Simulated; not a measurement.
# Sn3NiSr, r2SCAN: a self-consistent calculation at fixed positions

Program: an electronic-structure code (development build), plane waves with its own PAW datasets. The cell is a slab in vacuum. It was generated, and needn't be a real material.

## Input

Lengths are in Å, energies in eV and positions fractional. Keys for the starting density, mixing and convergence are left out.

```yaml
crystal:
  lattice:
    - [4.570878, 0.0, 0.0]
    - [-2.677434, -6.095685, 0.0]
    - [0.0, 0.0, 13.153173]
  atoms:
    - { symbol: Sn, position: [0.430156, 0.823495, 0.292892] }
    - { symbol: Sn, position: [0.830476, 0.635286, 0.135502] }
    - { symbol: Sn, position: [0.629182, 0.181745, 0.03354] }
    - { symbol: Ni, position: [0.392643, 0.792986, 0.10155] }
    - { symbol: Sr, position: [0.057855, 0.167307, 0.220253] }
kpoints:
  mp_grid: { grid: [4, 3, 1], shift: [0.0, 0.5, 0.0] }
magnetization:
  spin_polarized: true
scf:
  occupations: { method: fermi_dirac, width: 0.0743 }
hamiltonian:
  pseudopotentials: { kind: paw }
  xc: r2scan
basis:
  ecutwfc: 500
```

## Result

- Free energy: -27514.6024 eV per cell, -5502.9205 eV per atom (its zero depends on the PAW datasets)
- Energy extrapolated to zero smearing: -27514.5752 eV per cell
- Valence electrons: 70
- k-points at the start of the run: 7
- Spin: collinear, with every site's spin moment under 0.01 μB

Electrons near each atom are the smooth valence density's integral over a sphere (radii in Å: Sn 1.40, Ni 1.38, Sr 1.40). The spheres may overlap, only waves up to 11 Å⁻¹ are summed, and the values aren't ionic charges.

| Atom | Electrons |
|---|---|
| Sn 1 | 12.21 |
| Sn 2 | 12.26 |
| Sn 3 | 12.16 |
| Ni 4 | 17.64 |
| Sr 5 | 8.03 |

Long-wave Fourier components of the smooth valence density, as the integral over the cell of the density times exp(-iG·r), in electrons:

| h k l | d, Å | Re | Im |
|---|---|---|---|
| 0 0 1 | 13.153 | 34.6 | -45.8 |
| 0 0 2 | 6.577 | -3.60 | -30.1 |
| 0 1 0 | 6.096 | 10.8 | 18.3 |
| 0 1 1 | 5.531 | 20.1 | -2.42 |
| 0 1 -1 | 5.531 | -15.0 | 10.7 |
| 0 1 2 | 4.471 | 10.4 | -6.02 |
| 0 1 -2 | 4.471 | -12.3 | -10.7 |
| 0 0 3 | 4.384 | -1.62 | -14.0 |
| 1 -1 0 | 4.365 | -22.4 | 6.44 |
| 1 0 0 | 4.185 | -17.7 | 0.30 |
| 1 -1 1 | 4.143 | -6.67 | 6.75 |
| 1 -1 -1 | 4.143 | -21.5 | -13.2 |
| 1 0 1 | 3.988 | -13.2 | 14.0 |
| 1 0 -1 | 3.988 | -5.89 | -2.32 |

This state isn't known to be the ground state.
